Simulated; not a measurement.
# Na2F2, a composed functional: a self-consistent calculation at fixed positions

Program: an electronic-structure code (development build), plane waves with its own PAW datasets. The cell is a known structure type with other elements put in, at an estimated volume, with no exact symmetry. It was generated, and needn't be a real material.

## Input

Lengths are in Å, energies in eV and positions fractional. Keys for the starting density, mixing and convergence are left out.

```yaml
crystal:
  lattice:
    - [-2.36501936, -0.03544472, 2.32704409]
    - [2.31824022, 0.00289792, 2.28026495]
    - [0.03834364, 4.71244299, -0.0325468]
  atoms:
    - { symbol: Na, position: [0.993245, 0.987834, 0.991619] }
    - { symbol: Na, position: [0.493036, 0.513212, 0.507928] }
    - { symbol: F, position: [0.011358, 0.993576, 0.51001] }
    - { symbol: F, position: [0.50574, 0.500973, 0.006447] }
kpoints:
  mp_grid: { grid: [5, 6, 4], shift: [0.0, 0.5, 0.5] }
magnetization:
  spin_polarized: false
scf:
  occupations: { method: fermi_dirac }
  lower_state_search: "off"
hamiltonian:
  pseudopotentials: { kind: paw }
  xc: { exchange: rpw86, correlation: pbe }
basis:
  ecutwfc: 420
```

## Result

- Free energy: -4626.6874 eV per cell, -1156.6719 eV per atom (its zero depends on the PAW datasets)
- Energy extrapolated to zero smearing: -4626.6874 eV per cell
- Valence electrons: 32
- k-points at the start of the run: 60
- Spin: not polarised

Electrons near each atom are the smooth valence density's integral over a sphere (radii in Å: Na 1.40, F 0.96). The spheres may overlap, only waves up to 11 Å⁻¹ are summed, and the values aren't ionic charges.

| Atom | Electrons |
|---|---|
| Na 1 | 8.44 |
| Na 2 | 8.44 |
| F 3 | 6.71 |
| F 4 | 6.71 |

Long-wave Fourier components of the smooth valence density, as its integral over the cell times exp(-iG·r), in electrons:

| h k l | d, Å | Re | Im |
|---|---|---|---|
| 0 0 1 | 4.712 | 0.01 | 0.93 |
| 1 0 0 | 3.317 | -0.01 | -0.22 |
| 0 1 0 | 3.251 | 0.00 | 1.37 |
| 1 0 -1 | 2.740 | 2.26 | 0.56 |
| 1 0 1 | 2.685 | 2.35 | 1.67 |
| 0 1 1 | 2.678 | 2.22 | 0.34 |
| 0 1 -1 | 2.674 | 2.35 | -0.78 |
| 0 0 2 | 2.356 | 21.2 | -0.94 |
| 1 -1 0 | 2.341 | 21.1 | -0.12 |
| 1 1 0 | 2.303 | 20.9 | 0.13 |
| 1 -1 -1 | 2.110 | 0.07 | -1.21 |
| 1 -1 1 | 2.083 | 0.07 | 0.12 |
| 1 1 -1 | 2.080 | -0.01 | 0.16 |
| 1 1 1 | 2.058 | -0.06 | 1.46 |

This state isn't known to be the ground state.
